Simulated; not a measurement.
# SmH2, r2SCAN: a self-consistent calculation at fixed positions

Program: an electronic-structure code (development build), plane waves with its own PAW datasets. The cell is a known structure type with other elements put in, at an estimated volume. It was generated, and needn't be a real material.

## Input

Lengths are in Å, energies in eV and positions fractional. Keys for the starting density, mixing and convergence are left out.

```yaml
crystal:
  lattice:
    - [0.0, 2.625974, 2.625974]
    - [2.625974, 0.0, 2.625974]
    - [2.625974, 2.625974, 0.0]
  atoms:
    - { symbol: Sm, position: [0.0, 0.0, 0.0] }
    - { symbol: H, position: [0.25, 0.25, 0.25] }
    - { symbol: H, position: [0.75, 0.75, 0.75] }
kpoints:
  mp_grid: { grid: [6, 6, 6], shift: [0.0, 0.0, 0.0] }
magnetization:
  spin_polarized: false
scf:
  occupations: { method: fermi_dirac, width: 0.0189 }
  lower_state_search: standard
hamiltonian:
  pseudopotentials: { kind: paw }
  xc: r2scan
basis:
  ecutwfc: 500
```

## Result

- Free energy: -8286.9863 eV per cell, -2762.3288 eV per atom (its zero depends on the PAW datasets)
- Energy extrapolated to zero smearing: -8286.9802 eV per cell
- Valence electrons: 18
- k-points at the start of the run: 112 (the crystal's symmetry wasn't imposed)
- Spin: not polarised

Electrons near each atom are the smooth valence density's integral over a sphere (radii in Å: Sm 1.40, H 0.66). The spheres may overlap, only waves up to 11 Å⁻¹ are summed, and the values aren't ionic charges.

| Atom | Electrons |
|---|---|
| Sm 1 | 13.75 |
| H 2 | 0.72 |
| H 3 | 0.72 |

Long-wave Fourier components of the smooth valence density, as its integral over the cell times exp(-iG·r), in electrons:

| h k l | d, Å | Re | Im |
|---|---|---|---|
| 0 1 0 | 3.032 | 8.78 | 0.00 |
| 1 0 0 | 3.032 | 8.78 | 0.00 |
| 0 0 1 | 3.032 | 8.78 | 0.00 |
| 1 1 1 | 3.032 | 8.78 | 0.00 |
| 0 1 1 | 2.626 | 6.12 | 0.00 |
| 1 0 1 | 2.626 | 6.12 | 0.00 |
| 1 1 0 | 2.626 | 6.12 | 0.00 |
| 1 -1 0 | 1.857 | 5.36 | 0.00 |
| 0 1 -1 | 1.857 | 5.36 | 0.00 |
| 1 0 -1 | 1.857 | 5.36 | 0.00 |
| 1 2 1 | 1.857 | 5.36 | 0.00 |
| 2 1 1 | 1.857 | 5.36 | 0.00 |
| 1 1 2 | 1.857 | 5.36 | 0.00 |
| 0 2 1 | 1.583 | 3.04 | 0.00 |

This state isn't known to be the ground state.
